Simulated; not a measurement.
# Fe2Zn4, LDA +U: a self-consistent calculation at fixed positions

Program: an electronic-structure code (development build), plane waves with its own PAW datasets. The cell is a known structure type with other elements put in, at an estimated volume. It was generated, and needn't be a real material.

## Input

Lengths are in Å, energies in eV and positions fractional. Keys for the starting density, mixing and convergence are left out.

```yaml
crystal:
  lattice:
    - [1.54367656, 2.67372544, 0.0]
    - [-3.08735312, 5.34745088, 0.0]
    - [0.0, -1.78248061, 5.04210473]
  atoms:
    - { symbol: Fe, position: [0.0, 0.0, 0.0], spin: 2.22 }
    - { symbol: Fe, position: [0.0, 0.5, 0.0], spin: 2.22 }
    - { symbol: Zn, position: [0.25, 0.125, 0.75] }
    - { symbol: Zn, position: [0.25, 0.625, 0.75] }
    - { symbol: Zn, position: [0.75, 0.375, 0.25] }
    - { symbol: Zn, position: [0.75, 0.875, 0.25] }
kpoints:
  mp_grid: { grid: [7, 4, 4], shift: [0.0, 0.5, 0.0] }
magnetization:
  spin_polarized: true
scf:
  occupations: { method: fermi_dirac, width: 0.0593 }
  lower_state_search: "off"
hamiltonian:
  pseudopotentials: { kind: paw }
  xc: lda
  hubbard:
    projectors: all-electron-ortho-atomic
    sites: [{ species: Fe, l: d, u_eff: 6.02 }]
basis:
  ecutwfc: 420
```

## Result

- Free energy: -21812.9321 eV per cell, -3635.4887 eV per atom (its zero depends on the PAW datasets)
- Valence electrons: 80
- Spin: collinear
- Total spin moment of the cell: about 5.1 μB

Electrons near each atom are the smooth valence density's integral over a sphere (radii in Å: Fe 1.40, Zn 1.40). The spheres may overlap, only waves up to 11 Å⁻¹ are summed, and the values aren't ionic charges. The spin moments are the program's own, from other spheres that don't overlap.

| Atom | Electrons | Spin moment, μB |
|---|---|---|
| Fe 1 | 16.63 | 2.47 |
| Fe 2 | 16.63 | 2.47 |
| Zn 3 | 11.82 | 0.00 |
| Zn 4 | 11.82 | 0.00 |
| Zn 5 | 11.82 | 0.00 |
| Zn 6 | 11.82 | 0.00 |

Long-wave Fourier components of the smooth valence density, as its integral over the cell times exp(-iG·r), in electrons:

| h k l | d, Å | Re | Im |
|---|---|---|---|
| 0 0 1 | 5.042 | 28.1 | 0.00 |
| 0 2 0 | 2.633 | 21.1 | 0.00 |
| 1 0 0 | 2.633 | 21.1 | 0.00 |
| 1 2 -1 | 2.633 | 21.1 | 0.00 |
| 0 0 2 | 2.521 | -9.85 | 0.00 |
| 1 0 -1 | 2.521 | -9.74 | 0.00 |
| 1 2 0 | 2.521 | -9.74 | 0.00 |
| 0 2 -1 | 2.521 | -9.74 | 0.00 |
| 0 2 1 | 2.183 | 45.5 | 0.00 |
| 1 0 1 | 2.183 | 45.5 | 0.00 |
| 1 2 -2 | 2.183 | 45.5 | 0.00 |
| 1 0 -2 | 2.003 | 16.7 | 0.00 |
| 1 2 1 | 2.003 | 16.6 | 0.00 |
| 0 2 -2 | 2.003 | 16.6 | 0.00 |

This state isn't known to be the ground state.
